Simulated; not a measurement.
# Mn3Ti, LDA with spin-orbit coupling: a self-consistent calculation at fixed positions

Program: an electronic-structure code (development build), plane waves with its own PAW datasets. The cell is a known structure type with other elements put in, at an estimated volume. It was generated, and needn't be a real material.

## Input

Lengths are in Å, energies in eV and positions fractional. Keys for the starting density, mixing and convergence are left out.

```yaml
crystal:
  lattice:
    - [0.0, 3.03992033, 3.03992033]
    - [3.03992033, 0.0, 3.03992033]
    - [3.03992033, 3.03992033, 0.0]
  atoms:
    - { symbol: Mn, position: [0.0, 0.0, 0.0], spin: 3.09, spin_axis: [0.11684, 0.1767, -0.97731] }
    - { symbol: Mn, position: [0.25, 0.25, 0.25], spin: 3.09, spin_axis: [-0.45122, -0.44514, 0.77347] }
    - { symbol: Mn, position: [0.5, 0.5, 0.5], spin: 3.09, spin_axis: [0.25716, -0.84997, 0.4598] }
    - { symbol: Ti, position: [0.75, 0.75, 0.75] }
kpoints:
  mp_grid: { grid: [5, 5, 5], shift: [0.0, 0.0, 0.0] }
magnetization:
  noncollinear: true
  spin_orbit: true
scf:
  occupations: { method: fermi_dirac }
hamiltonian:
  pseudopotentials: { kind: paw_fr }
  xc: lda
basis:
  ecutwfc: 420
```

## Result

The moments were held by a constraint that the input above leaves out: spin_locking {"lock_directions": true}.

- Free energy: -13973.7512 eV per cell, -3493.4378 eV per atom (its zero depends on the PAW datasets)
- Energy extrapolated to zero smearing: -13973.6544 eV per cell
- Valence electrons: 57
- k-points at the start of the run: 125
- Spin: spinor wavefunctions
- Total spin moment of the cell: about (-0.9, -0.8, 0.5) μB

Electrons near each atom are the smooth valence density's integral over a sphere (radii in Å: Mn 1.40, Ti 1.40). The spheres may overlap, only waves up to 11 Å⁻¹ are summed, and the values aren't ionic charges. The spin moments are the program's own, under a smooth weight round each atom that overlaps its neighbours', so an atom can show some of a neighbour's spin and they needn't add up to the total.

| Atom | Electrons | Spin moment (x, y, z), μB |
|---|---|---|
| Mn 1 | 14.57 | 0.17, 0.25, -1.43 |
| Mn 2 | 14.52 | -1.01, -0.99, 1.72 |
| Mn 3 | 14.61 | -0.01, -0.01, 0.02 |
| Ti 4 | 11.09 | 0.02, 0.00, 0.17 |

Long-wave Fourier components of the smooth valence density, as its integral over the cell times exp(-iG·r), in electrons:

| h k l | d, Å | Re | Im |
|---|---|---|---|
| 0 0 1 | 3.510 | -0.02 | -3.15 |
| 0 1 0 | 3.510 | -0.02 | -3.15 |
| 1 0 0 | 3.510 | -0.02 | -3.15 |
| 1 1 1 | 3.510 | -0.02 | 3.15 |
| 0 1 1 | 3.040 | 3.15 | 0.00 |
| 1 0 1 | 3.040 | 3.15 | 0.00 |
| 1 1 0 | 3.040 | 3.15 | 0.00 |
| 0 1 -1 | 2.150 | 29.2 | 0.00 |
| 1 0 -1 | 2.150 | 29.2 | 0.00 |
| 1 1 2 | 2.150 | 29.2 | 0.00 |
| 1 2 1 | 2.150 | 29.2 | 0.00 |
| 1 -1 0 | 2.150 | 29.2 | 0.00 |
| 2 1 1 | 2.150 | 29.2 | 0.00 |
| 0 1 2 | 1.833 | 0.01 | 2.49 |
